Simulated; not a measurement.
# Ru4Ge2As4, r2SCAN: a self-consistent calculation at fixed positions

Program: an electronic-structure code (development build), plane waves with its own PAW datasets. The cell is a known structure type with other elements put in, at an estimated volume. It was generated, and needn't be a real material.

## Input

Lengths are in Å, energies in eV and positions fractional. Keys for the starting density, mixing and convergence are left out.

```yaml
crystal:
  lattice:
    - [0.0, 0.0, 5.706715]
    - [5.792124, -3.062522, 2.853357]
    - [5.792124, 3.062522, -2.853357]
  atoms:
    - { symbol: Ru, position: [0.337, 0.0186, 0.6926] }
    - { symbol: Ru, position: [0.663, 0.9814, 0.3074] }
    - { symbol: Ru, position: [0.163, 0.6926, 0.0186] }
    - { symbol: Ru, position: [0.837, 0.3074, 0.9814] }
    - { symbol: Ge, position: [0.25, 0.5, 0.5] }
    - { symbol: Ge, position: [0.75, 0.5, 0.5] }
    - { symbol: As, position: [0.3269, 0.7761, 0.4299] }
    - { symbol: As, position: [0.6731, 0.2239, 0.5701] }
    - { symbol: As, position: [0.1731, 0.4299, 0.7761] }
    - { symbol: As, position: [0.8269, 0.5701, 0.2239] }
kpoints:
  mp_grid: { grid: [4, 4, 4], shift: [0.0, 0.0, 0.0] }
magnetization:
  spin_polarized: false
scf:
  occupations: { method: fermi_dirac, width: 0.0211 }
  lower_state_search: "off"
hamiltonian:
  pseudopotentials: { kind: paw }
  xc: r2scan
basis:
  ecutwfc: 500
```

## Result

- Free energy: -51607.6020 eV per cell, -5160.7602 eV per atom (its zero depends on the PAW datasets)
- Energy extrapolated to zero smearing: -51607.5897 eV per cell
- Valence electrons: 152
- k-points at the start of the run: 18
- Spin: not polarised

Electrons near each atom are the smooth valence density's integral over a sphere (radii in Å: Ru 1.40, Ge 1.40, As 1.40). The spheres may overlap, only waves up to 11 Å⁻¹ are summed, and the values aren't ionic charges.

| Atom | Electrons |
|---|---|
| Ru 1 | 14.62 |
| Ru 2 | 14.62 |
| Ru 3 | 14.62 |
| Ru 4 | 14.62 |
| Ge 5 | 14.27 |
| Ge 6 | 14.27 |
| As 7 | 14.52 |
| As 8 | 14.52 |
| As 9 | 14.52 |
| As 10 | 14.52 |

Long-wave Fourier components of the smooth valence density, as its integral over the cell times exp(-iG·r), in electrons:

| h k l | d, Å | Re | Im |
|---|---|---|---|
| 0 1 1 | 5.792 | 25.9 | 0.00 |
| 0 0 1 | 5.415 | -26.3 | 0.00 |
| 0 1 0 | 5.415 | -26.3 | 0.00 |
| 1 0 -2 | 3.387 | -1.49 | 0.00 |
| 1 2 0 | 3.387 | 1.49 | 0.00 |
| 1 -1 -1 | 3.387 | 1.49 | 0.00 |
| 1 1 1 | 3.387 | -1.49 | 0.00 |
| 0 1 2 | 3.267 | -32.8 | 0.00 |
| 0 2 1 | 3.267 | -32.8 | 0.00 |
| 0 1 -1 | 3.062 | -21.4 | 0.00 |
| 0 2 2 | 2.896 | -47.2 | 0.00 |
| 2 1 -1 | 2.853 | 56.8 | 0.00 |
| 0 0 2 | 2.707 | 16.4 | 0.00 |
| 0 2 0 | 2.707 | 16.4 | 0.00 |

This state isn't known to be the ground state.
